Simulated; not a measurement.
# Ir3B2Ce, a composed functional: a self-consistent calculation at fixed positions

Program: an electronic-structure code (development build), plane waves with its own PAW datasets. The cell is strained, with displaced atoms. It was generated, and needn't be a real material.

## Input

Lengths are in Å, energies in eV and positions fractional. Keys for the starting density, mixing and convergence are left out.

```yaml
crystal:
  lattice:
    - [2.754043, 4.800568, -0.029622]
    - [-2.772811, 4.811403, 0.015296]
    - [-0.024949, -0.004594, 3.064892]
  atoms:
    - { symbol: Ir, position: [0.468991, 0.51887, 0.521452] }
    - { symbol: Ir, position: [0.494578, 0.997218, 0.52026] }
    - { symbol: Ir, position: [0.977694, 0.499201, 0.512453] }
    - { symbol: B, position: [0.346761, 0.337041, 0.001658] }
    - { symbol: B, position: [0.662814, 0.665078, 0.008907] }
    - { symbol: Ce, position: [0.988126, 0.010394, 0.99885] }
kpoints:
  mp_grid: { grid: [4, 4, 6], shift: [0.0, 0.5, 0.0] }
magnetization:
  spin_polarized: false
scf:
  occupations: { method: gaussian, width: 0.2256 }
  lower_state_search: standard
hamiltonian:
  pseudopotentials: { kind: paw }
  xc: { exchange: r2scan, correlation: pbe }
basis:
  ecutwfc: 500
```

## Result

- Free energy: -42746.2903 eV per cell, -7124.3817 eV per atom (its zero depends on the PAW datasets)
- Energy extrapolated to zero smearing: -42746.2365 eV per cell
- Valence electrons: 69
- k-points at the start of the run: 48
- Spin: not polarised

Electrons near each atom are the smooth valence density's integral over a sphere (radii in Å: Ir 1.40, B 1.15, Ce 1.40). The spheres may overlap, only waves up to 11 Å⁻¹ are summed, and the values aren't ionic charges.

| Atom | Electrons |
|---|---|
| Ir 1 | 16.42 |
| Ir 2 | 16.32 |
| Ir 3 | 16.32 |
| B 4 | 3.18 |
| B 5 | 3.27 |
| Ce 6 | 9.44 |

Long-wave Fourier components of the smooth valence density, as its integral over the cell times exp(-iG·r), in electrons:

| h k l | d, Å | Re | Im |
|---|---|---|---|
| 1 1 0 | 4.806 | -7.45 | -1.50 |
| 0 1 0 | 4.799 | -7.83 | 1.28 |
| 1 0 0 | 4.783 | -7.92 | -0.53 |
| 0 0 1 | 3.065 | -22.8 | 3.43 |
| 1 2 0 | 2.777 | -3.20 | 0.78 |
| 2 1 0 | 2.767 | -2.45 | -4.21 |
| 1 -1 0 | 2.763 | -3.48 | 1.87 |
| 1 0 -1 | 2.599 | 10.2 | 2.52 |
| 0 1 1 | 2.598 | 10.5 | -1.97 |
| 1 1 -1 | 2.587 | 10.7 | 1.61 |
| 1 1 1 | 2.580 | 10.7 | 0.54 |
| 0 1 -1 | 2.568 | 10.5 | -0.64 |
| 1 0 1 | 2.562 | 10.4 | -0.48 |
| 2 2 0 | 2.403 | 24.1 | 4.35 |

This state isn't known to be the ground state.
